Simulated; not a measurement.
# MoPb5, a composed functional: a self-consistent calculation at fixed positions

Program: an electronic-structure code (development build), plane waves with its own PAW datasets. The cell is a known structure type with other elements put in, at an estimated volume. It was generated, and needn't be a real material.

## Input

Lengths are in Å, energies in eV and positions fractional. Keys for the starting density, mixing and convergence are left out.

```yaml
crystal:
  lattice:
    - [6.212831, 0.0, 0.0]
    - [-3.106416, 5.380475, 0.0]
    - [0.0, 0.0, 5.030389]
  atoms:
    - { symbol: Mo, position: [0.0, 0.0, 0.0] }
    - { symbol: Pb, position: [0.3333, 0.6667, 0.0] }
    - { symbol: Pb, position: [0.6666, 0.3333, 0.0] }
    - { symbol: Pb, position: [0.5, 0.0, 0.5] }
    - { symbol: Pb, position: [0.5, 0.5, 0.5] }
    - { symbol: Pb, position: [0.0, 0.5, 0.5] }
kpoints:
  mp_grid: { grid: [4, 4, 4], shift: [0.0, 0.0, 0.0] }
magnetization:
  spin_polarized: false
scf:
  occupations: { method: tetrahedron }
  lower_state_search: "off"
hamiltonian:
  pseudopotentials: { kind: paw }
  xc: { exchange: r2scan, correlation: pbe }
basis:
  ecutwfc: 500
```

## Result

- Free energy: -64554.6272 eV per cell, -10759.1045 eV per atom (its zero depends on the PAW datasets)
- Valence electrons: 84
- k-points at the start of the run: 21
- Spin: not polarised

Electrons near each atom are the smooth valence density's integral over a sphere (radii in Å: Mo 1.40, Pb 1.40). The spheres may overlap, only waves up to 11 Å⁻¹ are summed, and the values aren't ionic charges.

| Atom | Electrons |
|---|---|
| Mo 1 | 12.08 |
| Pb 2 | 12.10 |
| Pb 3 | 12.10 |
| Pb 4 | 12.11 |
| Pb 5 | 12.11 |
| Pb 6 | 12.11 |

Long-wave Fourier components of the smooth valence density, as its integral over the cell times exp(-iG·r), in electrons:

| h k l | d, Å | Re | Im |
|---|---|---|---|
| 0 1 0 | 5.380 | -11.0 | 0.00 |
| 1 0 0 | 5.380 | -11.0 | 0.00 |
| 1 -1 0 | 5.380 | -11.0 | 0.00 |
| 0 0 1 | 5.030 | 0.28 | 0.00 |
| 0 1 1 | 3.675 | 9.16 | 0.00 |
| 0 1 -1 | 3.675 | 9.16 | 0.00 |
| 1 0 1 | 3.675 | 9.15 | 0.00 |
| 1 0 -1 | 3.675 | 9.15 | 0.00 |
| 1 -1 1 | 3.675 | 9.15 | 0.00 |
| 1 -1 -1 | 3.675 | 9.15 | 0.00 |
| 1 1 0 | 3.106 | 15.6 | 0.00 |
| 1 -2 0 | 3.106 | 15.6 | 0.00 |
| 2 -1 0 | 3.106 | 15.6 | 0.01 |
| 0 2 0 | 2.690 | 19.9 | 0.00 |

This state isn't known to be the ground state.
